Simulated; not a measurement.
# Br6P2H2, r2SCAN: a self-consistent calculation at fixed positions

Program: an electronic-structure code (development build), plane waves with its own PAW datasets. The cell is a known structure type with other elements put in, at an estimated volume. It was generated, and needn't be a real material.

## Input

Lengths are in Å, energies in eV and positions fractional. Keys for the starting density, mixing and convergence are left out.

```yaml
crystal:
  lattice:
    - [6.437682, 0.0, 0.0]
    - [-3.218841, 5.575201, 0.0]
    - [0.0, 0.0, 7.293504]
  atoms:
    - { symbol: Br, position: [0.69166, 0.63432, 0.0] }
    - { symbol: Br, position: [0.05734, 0.69166, 0.5] }
    - { symbol: Br, position: [0.36568, 0.05734, 0.0] }
    - { symbol: Br, position: [0.30834, 0.36568, 0.5] }
    - { symbol: Br, position: [0.94266, 0.30834, 0.0] }
    - { symbol: Br, position: [0.63432, 0.94266, 0.5] }
    - { symbol: P, position: [0.6667, 0.3333, 0.08] }
    - { symbol: P, position: [0.3334, 0.6667, 0.58] }
    - { symbol: H, position: [0.6667, 0.3333, 0.231] }
    - { symbol: H, position: [0.3334, 0.6667, 0.731] }
kpoints:
  mp_grid: { grid: [3, 3, 3], shift: [0.0, 0.0, 0.0] }
magnetization:
  spin_polarized: false
scf:
  occupations: { method: fermi_dirac }
  lower_state_search: "off"
hamiltonian:
  pseudopotentials: { kind: paw }
  xc: r2scan
basis:
  ecutwfc: 500
```

## Result

- Free energy: -18298.1442 eV per cell, -1829.8144 eV per atom (its zero depends on the PAW datasets)
- Energy extrapolated to zero smearing: -18298.0149 eV per cell
- Valence electrons: 54
- k-points at the start of the run: 14
- Spin: not polarised

Electrons near each atom are the smooth valence density's integral over a sphere (radii in Å: Br 1.40, P 1.39, H 0.66). The spheres may overlap, only waves up to 11 Å⁻¹ are summed, and the values aren't ionic charges.

| Atom | Electrons |
|---|---|
| Br 1 | 6.44 |
| Br 2 | 6.44 |
| Br 3 | 6.44 |
| Br 4 | 6.44 |
| Br 5 | 6.44 |
| Br 6 | 6.44 |
| P 7 | 6.69 |
| P 8 | 6.69 |
| H 9 | 1.07 |
| H 10 | 1.07 |

Long-wave Fourier components of the smooth valence density, as its integral over the cell times exp(-iG·r), in electrons:

| h k l | d, Å | Re | Im |
|---|---|---|---|
| 0 1 0 | 5.575 | -5.39 | 0.00 |
| 1 0 0 | 5.575 | -5.39 | 0.00 |
| 1 -1 0 | 5.575 | -5.39 | 0.00 |
| 0 1 1 | 4.429 | -3.85 | -9.70 |
| 0 1 -1 | 4.429 | 3.85 | -9.70 |
| 1 0 1 | 4.429 | 3.85 | 9.69 |
| 1 0 -1 | 4.429 | -3.85 | 9.70 |
| 1 -1 1 | 4.429 | -3.85 | -9.69 |
| 1 -1 -1 | 4.429 | 3.85 | -9.70 |
| 0 0 2 | 3.647 | 23.9 | -4.56 |
| 1 1 0 | 3.219 | -3.31 | 0.00 |
| 1 -2 0 | 3.219 | -3.31 | 0.00 |
| 2 -1 0 | 3.219 | -3.31 | 0.00 |
| 0 1 2 | 3.052 | -0.85 | 1.61 |

This state isn't known to be the ground state.
